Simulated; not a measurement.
# KSi3Se7, a composed functional: a self-consistent calculation at fixed positions

Program: an electronic-structure code (development build), plane waves with its own PAW datasets. The cell is a known structure type with other elements put in, at an estimated volume, with no exact symmetry. It was generated, and needn't be a real material.

## Input

Lengths are in Å, energies in eV and positions fractional. Keys for the starting density, mixing and convergence are left out.

```yaml
crystal:
  lattice:
    - [-0.12094915, 5.23229023, 0.03930205]
    - [5.56605486, -2.71360775, 4.20408696]
    - [5.75051403, 2.45418299, -4.60324887]
  atoms:
    - { symbol: K, position: [0.991676, 0.995423, 0.99773] }
    - { symbol: Si, position: [0.394948, 0.626079, 0.845926] }
    - { symbol: Si, position: [0.380879, 0.130495, 0.390465] }
    - { symbol: Si, position: [0.094441, 0.593716, 0.412216] }
    - { symbol: Se, position: [0.705178, 0.804704, 0.389406] }
    - { symbol: Se, position: [0.701533, 0.604191, 0.200122] }
    - { symbol: Se, position: [0.038572, 0.271984, 0.191134] }
    - { symbol: Se, position: [0.050476, 0.814241, 0.723845] }
    - { symbol: Se, position: [0.486373, 0.293051, 0.719185] }
    - { symbol: Se, position: [0.080718, 0.290216, 0.710581] }
    - { symbol: Se, position: [0.434181, 0.940229, 0.058592] }
kpoints:
  mp_grid: { grid: [4, 3, 3], shift: [0.0, 0.0, 0.5] }
magnetization:
  spin_polarized: false
scf:
  occupations: { method: fermi_dirac }
  lower_state_search: "off"
hamiltonian:
  pseudopotentials: { kind: paw }
  xc: { exchange: r2scan, correlation: pbe }
basis:
  ecutwfc: 500
```

## Result

- Free energy: -41795.5389 eV per cell, -3799.5944 eV per atom (its zero depends on the PAW datasets)
- Energy extrapolated to zero smearing: -41795.4252 eV per cell
- Valence electrons: 133
- k-points at the start of the run: 19
- Spin: not polarised

Electrons near each atom are the smooth valence density's integral over a sphere (radii in Å: K 1.40, Si 1.40, Se 1.40). The spheres may overlap, only waves up to 11 Å⁻¹ are summed, and the values aren't ionic charges.

| Atom | Electrons |
|---|---|
| K 1 | 8.34 |
| Si 2 | 2.54 |
| Si 3 | 2.53 |
| Si 4 | 2.57 |
| Se 5 | 15.08 |
| Se 6 | 15.06 |
| Se 7 | 14.81 |
| Se 8 | 14.85 |
| Se 9 | 15.19 |
| Se 10 | 15.20 |
| Se 11 | 14.92 |

Long-wave Fourier components of the smooth valence density, as its integral over the cell times exp(-iG·r), in electrons:

| h k l | d, Å | Re | Im |
|---|---|---|---|
| 0 0 1 | 7.201 | 8.23 | -0.15 |
| 0 1 0 | 6.732 | 8.44 | 0.57 |
| 0 1 1 | 5.644 | 29.3 | -0.78 |
| 1 -1 0 | 4.828 | 24.1 | 0.18 |
| 1 0 1 | 4.664 | 24.4 | 0.21 |
| 1 0 0 | 4.523 | 9.42 | 1.52 |
| 1 -1 1 | 4.474 | 9.61 | -3.01 |
| 0 1 -1 | 4.415 | -5.10 | -4.21 |
| 1 -1 -1 | 3.666 | -28.5 | 3.13 |
| 0 0 2 | 3.600 | -34.3 | -21.5 |
| 0 1 2 | 3.551 | 6.23 | 21.8 |
| 1 -2 0 | 3.512 | -29.3 | -3.58 |
| 1 0 2 | 3.500 | -28.5 | -5.49 |
| 1 1 1 | 3.408 | -27.7 | 4.51 |

This state isn't known to be the ground state.
